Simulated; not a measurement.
# Sn3F9, r2SCAN: a self-consistent calculation at fixed positions

Program: an electronic-structure code (development build), plane waves with its own PAW datasets. The cell is a known structure type with other elements put in, then strained and with its atoms displaced. It was generated, and needn't be a real material.

## Input

Lengths are in Å, energies in eV and positions fractional. Keys for the starting density, mixing and convergence are left out.

```yaml
crystal:
  lattice:
    - [3.485713, 6.212181, 0.16391]
    - [-3.806112, 6.397163, 0.075825]
    - [0.045314, 0.071203, 3.797495]
  atoms:
    - { symbol: Sn, position: [0.513991, 0.492729, 0.00783] }
    - { symbol: Sn, position: [0.506122, 0.999444, 0.003349] }
    - { symbol: Sn, position: [0.985809, 0.504347, 0.988995] }
    - { symbol: F, position: [0.414189, 0.791694, 0.988192] }
    - { symbol: F, position: [0.208989, 0.206573, 0.007044] }
    - { symbol: F, position: [0.803116, 0.417276, 0.973237] }
    - { symbol: F, position: [0.579292, 0.203761, 0.020668] }
    - { symbol: F, position: [0.798798, 0.782848, 0.991888] }
    - { symbol: F, position: [0.194228, 0.581302, 0.026488] }
    - { symbol: F, position: [0.502058, 0.491579, 0.505912] }
    - { symbol: F, position: [0.49666, 0.003911, 0.477989] }
    - { symbol: F, position: [0.993438, 0.506188, 0.498768] }
kpoints:
  mp_grid: { grid: [3, 3, 5], shift: [0.0, 0.0, 0.0] }
magnetization:
  spin_polarized: false
scf:
  occupations: { method: fermi_dirac }
  lower_state_search: "off"
hamiltonian:
  pseudopotentials: { kind: paw }
  xc: r2scan
basis:
  ecutwfc: 500
```

## Result

- Free energy: -25395.6286 eV per cell, -2116.3024 eV per atom (its zero depends on the PAW datasets)
- Energy extrapolated to zero smearing: -25395.6018 eV per cell
- Valence electrons: 105
- k-points at the start of the run: 23
- Spin: not polarised

Electrons near each atom are the smooth valence density's integral over a sphere (radii in Å: Sn 1.40, F 0.96). The spheres may overlap, only waves up to 11 Å⁻¹ are summed, and the values aren't ionic charges.

| Atom | Electrons |
|---|---|
| Sn 1 | 13.49 |
| Sn 2 | 13.81 |
| Sn 3 | 14.28 |
| F 4 | 6.86 |
| F 5 | 6.89 |
| F 6 | 7.05 |
| F 7 | 6.92 |
| F 8 | 6.96 |
| F 9 | 6.90 |
| F 10 | 6.92 |
| F 11 | 6.94 |
| F 12 | 6.93 |

Long-wave Fourier components of the smooth valence density, as its integral over the cell times exp(-iG·r), in electrons:

| h k l | d, Å | Re | Im |
|---|---|---|---|
| 0 1 0 | 6.450 | -23.3 | -0.29 |
| 1 1 0 | 6.295 | -24.4 | -0.49 |
| 1 0 0 | 6.168 | -21.8 | 2.36 |
| 0 0 1 | 3.795 | 46.3 | -0.94 |
| 1 2 0 | 3.720 | -19.2 | 0.07 |
| 1 -1 0 | 3.642 | -20.8 | -3.78 |
| 2 1 0 | 3.558 | -19.9 | -1.22 |
| 1 1 1 | 3.307 | -5.42 | -0.69 |
| 1 0 1 | 3.292 | -7.71 | 3.36 |
| 0 1 -1 | 3.274 | -6.08 | 1.60 |
| 0 1 1 | 3.267 | -7.57 | -1.15 |
| 0 2 0 | 3.225 | 28.7 | -0.65 |
| 1 1 -1 | 3.196 | -10.7 | -0.95 |
| 1 0 -1 | 3.175 | -4.02 | -0.63 |

This state isn't known to be the ground state.
